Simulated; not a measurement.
# Pd5Te10, PBE: a self-consistent calculation at fixed positions

Program: an electronic-structure code (development build), plane waves with its own PAW datasets. The cell is a slab in vacuum. It was generated, and needn't be a real material.

## Input

Lengths are in Å, energies in eV and positions fractional. Keys for the starting density, mixing and convergence are left out.

```yaml
crystal:
  lattice:
    - [5.076315, 0.0, 0.0]
    - [0.122135, -3.949215, 0.0]
    - [0.0, 0.0, 33.78543901]
  atoms:
    - { symbol: Pd, position: [0.982428, 0.456181, 0.32065889] }
    - { symbol: Pd, position: [0.978069, 0.035803, 0.42989811] }
    - { symbol: Pd, position: [0.96793, 0.569178, 0.53414916] }
    - { symbol: Pd, position: [0.967612, 0.138151, 0.64391518] }
    - { symbol: Pd, position: [0.938416, 0.710738, 0.74841233] }
    - { symbol: Te, position: [0.263538, 0.424283, 0.25158767] }
    - { symbol: Te, position: [0.224271, 0.974573, 0.35724606] }
    - { symbol: Te, position: [0.210479, 0.516603, 0.46319721] }
    - { symbol: Te, position: [0.240346, 0.10366, 0.57041723] }
    - { symbol: Te, position: [0.199131, 0.624476, 0.67427015] }
    - { symbol: Te, position: [0.727269, 0.945258, 0.28334773] }
    - { symbol: Te, position: [0.739506, 0.488943, 0.39199917] }
    - { symbol: Te, position: [0.740025, 0.066307, 0.50394922] }
    - { symbol: Te, position: [0.709671, 0.624181, 0.60274248] }
    - { symbol: Te, position: [0.695356, 0.129229, 0.71105375] }
kpoints:
  mp_grid: { grid: [4, 5, 1], shift: [0.5, 0.5, 0.0] }
magnetization:
  spin_polarized: false
scf:
  occupations: { method: fermi_dirac }
  lower_state_search: "off"
hamiltonian:
  pseudopotentials: { kind: paw }
  xc: pbe
efield:
  axis: 3
  dipole_correction: true
  amplitude: -0.018
basis:
  ecutwfc: 420
```

## Result

- Free energy: -104664.6782 eV per cell, -6977.6452 eV per atom (its zero depends on the PAW datasets)
- Energy extrapolated to zero smearing: -104664.5325 eV per cell
- Valence electrons: 250
- k-points at the start of the run: 10
- Spin: not polarised

Electrons near each atom are the smooth valence density's integral over a sphere (radii in Å: Pd 1.40, Te 1.40). The spheres may overlap, only waves up to 11 Å⁻¹ are summed, and the values aren't ionic charges.

| Atom | Electrons |
|---|---|
| Pd 1 | 17.50 |
| Pd 2 | 17.60 |
| Pd 3 | 17.66 |
| Pd 4 | 17.56 |
| Pd 5 | 17.23 |
| Te 6 | 13.93 |
| Te 7 | 14.09 |
| Te 8 | 14.16 |
| Te 9 | 14.08 |
| Te 10 | 14.14 |
| Te 11 | 14.00 |
| Te 12 | 14.12 |
| Te 13 | 14.19 |
| Te 14 | 14.09 |
| Te 15 | 14.13 |

Long-wave Fourier components of the smooth valence density, as its integral over the cell times exp(-iG·r), in electrons:

| h k l | d, Å | Re | Im |
|---|---|---|---|
| 0 0 1 | 33.785 | -148 | 0.82 |
| 0 0 2 | 16.893 | -14.8 | -1.38 |
| 0 0 3 | 11.262 | 45.2 | 1.79 |
| 0 0 4 | 8.446 | 15.7 | -1.89 |
| 0 0 5 | 6.757 | -25.2 | 1.01 |
| 0 0 6 | 5.631 | -12.7 | -0.37 |
| 1 0 0 | 5.074 | 72.1 | 15.6 |
| 1 0 1 | 5.018 | -60.2 | -0.79 |
| 1 0 -1 | 5.018 | -30.7 | -16.2 |
| 1 0 2 | 4.859 | 1.52 | 2.02 |
| 1 0 -2 | 4.859 | 0.83 | -8.70 |
| 0 0 7 | 4.827 | 14.3 | 3.21 |
| 1 0 3 | 4.626 | 22.8 | -10.6 |
| 1 0 -3 | 4.626 | -0.33 | 17.2 |

This state isn't known to be the ground state.
